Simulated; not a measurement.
# Re2Ti2P2S10, r2SCAN: a self-consistent calculation at fixed positions

Program: an electronic-structure code (development build), plane waves with its own PAW datasets. The cell is a known structure type with other elements put in, at an estimated volume. It was generated, and needn't be a real material.

## Input

Lengths are in Å, energies in eV and positions fractional. Keys for the starting density, mixing and convergence are left out.

```yaml
crystal:
  lattice:
    - [6.093307, 0.0, 0.0]
    - [-0.231493, 6.883852, 0.0]
    - [-1.170692, -2.506709, 8.371801]
  atoms:
    - { symbol: Re, position: [0.27458, 0.31594, 0.5471] }
    - { symbol: Re, position: [0.72542, 0.68406, 0.4529] }
    - { symbol: Ti, position: [0.5022, 0.2762, 0.0009] }
    - { symbol: Ti, position: [0.4978, 0.7238, 0.9991] }
    - { symbol: P, position: [0.723, 0.1032, 0.2715] }
    - { symbol: P, position: [0.277, 0.8968, 0.7285] }
    - { symbol: S, position: [0.3971, 0.0609, 0.1752] }
    - { symbol: S, position: [0.6029, 0.9391, 0.8248] }
    - { symbol: S, position: [0.333, 0.5428, 0.1337] }
    - { symbol: S, position: [0.667, 0.4572, 0.8663] }
    - { symbol: S, position: [0.8451, 0.3081, 0.1759] }
    - { symbol: S, position: [0.1549, 0.6919, 0.8241] }
    - { symbol: S, position: [0.1579, 0.1655, 0.8291] }
    - { symbol: S, position: [0.8421, 0.8345, 0.1709] }
    - { symbol: S, position: [0.7732, 0.185, 0.5029] }
    - { symbol: S, position: [0.2268, 0.815, 0.4971] }
kpoints:
  mp_grid: { grid: [3, 3, 2], shift: [0.5, 0.0, 0.5] }
magnetization:
  spin_polarized: false
scf:
  occupations: { method: fermi_dirac }
  lower_state_search: "off"
hamiltonian:
  pseudopotentials: { kind: paw }
  xc: r2scan
basis:
  ecutwfc: 500
```

## Result

- Free energy: -37341.5844 eV per cell, -2333.8490 eV per atom (its zero depends on the PAW datasets)
- Energy extrapolated to zero smearing: -37341.3611 eV per cell
- Valence electrons: 124
- k-points at the start of the run: 9
- Spin: not polarised

Electrons near each atom are the smooth valence density's integral over a sphere (radii in Å: Re 1.40, Ti 1.40, P 1.39, S 1.32). The spheres may overlap, only waves up to 11 Å⁻¹ are summed, and the values aren't ionic charges.

| Atom | Electrons |
|---|---|
| Re 1 | 12.91 |
| Re 2 | 12.91 |
| Ti 3 | 11.30 |
| Ti 4 | 11.30 |
| P 5 | 5.95 |
| P 6 | 5.95 |
| S 7 | 5.55 |
| S 8 | 5.55 |
| S 9 | 5.45 |
| S 10 | 5.45 |
| S 11 | 5.53 |
| S 12 | 5.53 |
| S 13 | 5.51 |
| S 14 | 5.51 |
| S 15 | 5.43 |
| S 16 | 5.43 |

Long-wave Fourier components of the smooth valence density, as its integral over the cell times exp(-iG·r), in electrons:

| h k l | d, Å | Re | Im |
|---|---|---|---|
| 0 0 1 | 8.372 | 6.01 | 0.00 |
| 0 1 0 | 6.595 | -2.62 | 0.00 |
| 0 1 -1 | 6.100 | -0.03 | 0.00 |
| 1 0 0 | 6.023 | -26.1 | 0.00 |
| 1 0 -1 | 5.273 | -35.1 | 0.00 |
| 1 -1 0 | 4.622 | 11.1 | 0.00 |
| 0 1 1 | 4.581 | 0.95 | 0.00 |
| 1 0 1 | 4.578 | -3.34 | 0.00 |
| 1 1 -1 | 4.372 | 8.98 | 0.00 |
| 1 1 0 | 4.291 | -5.61 | 0.00 |
| 1 -1 1 | 4.204 | -6.94 | 0.00 |
| 0 0 2 | 4.186 | 23.6 | 0.00 |
| 0 1 -2 | 4.107 | -4.18 | 0.00 |
| 1 -1 -1 | 3.904 | -12.5 | 0.00 |

This state isn't known to be the ground state.
